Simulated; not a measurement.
# CdBr2, PBE: a self-consistent calculation at fixed positions

Program: an electronic-structure code (development build), plane waves with its own PAW datasets. The cell is a known structure type with other elements put in, then strained and with its atoms displaced. It was generated, and needn't be a real material.

## Input

Lengths are in Å, energies in eV and positions fractional. Keys for the starting density, mixing and convergence are left out.

```yaml
crystal:
  lattice:
    - [1.258485, -3.79309, -0.015108]
    - [-0.022799, 2.076194, -3.423604]
    - [6.549884, -0.009443, 0.037497]
  atoms:
    - { symbol: Cd, position: [0.030393, 0.979903, 0.958101] }
    - { symbol: Br, position: [0.572422, 0.801661, 0.737264] }
    - { symbol: Br, position: [0.558554, 0.297635, 0.211421] }
kpoints:
  mp_grid: { grid: [6, 5, 3], shift: [0.5, 0.5, 0.5] }
magnetization:
  spin_polarized: false
scf:
  occupations: { method: fermi_dirac }
  lower_state_search: "off"
hamiltonian:
  pseudopotentials: { kind: paw }
  xc: pbe
basis:
  ecutwfc: 420
```

## Result

- Free energy: -13823.1308 eV per cell, -4607.7103 eV per atom (its zero depends on the PAW datasets)
- Energy extrapolated to zero smearing: -13823.1308 eV per cell
- Valence electrons: 34
- k-points at the start of the run: 45
- Spin: not polarised

Electrons near each atom are the smooth valence density's integral over a sphere (radii in Å: Cd 1.40, Br 1.40). The spheres may overlap, only waves up to 11 Å⁻¹ are summed, and the values aren't ionic charges.

| Atom | Electrons |
|---|---|
| Cd 1 | 18.71 |
| Br 2 | 6.16 |
| Br 3 | 6.10 |

Long-wave Fourier components of the smooth valence density, as its integral over the cell times exp(-iG·r), in electrons:

| h k l | d, Å | Re | Im |
|---|---|---|---|
| 0 0 1 | 6.119 | 18.1 | 4.74 |
| 0 1 0 | 3.436 | 14.5 | 1.79 |
| 1 0 1 | 3.423 | 13.6 | 1.27 |
| 1 -1 0 | 3.384 | 13.9 | -4.51 |
| 1 0 0 | 3.253 | 7.81 | -0.02 |
| 1 -1 1 | 3.249 | 7.56 | -1.17 |
| 0 1 1 | 3.247 | 6.58 | 6.37 |
| 0 0 2 | 3.059 | 6.29 | 5.02 |
| 0 1 -1 | 2.795 | 17.1 | -4.00 |
| 1 0 2 | 2.777 | 16.8 | 3.79 |
| 1 -1 -1 | 2.739 | 15.1 | -8.15 |
| 1 -1 2 | 2.535 | 10.8 | 2.27 |
| 1 0 -1 | 2.524 | 10.4 | -5.05 |
| 0 1 2 | 2.512 | 8.58 | 7.15 |

This state isn't known to be the ground state.
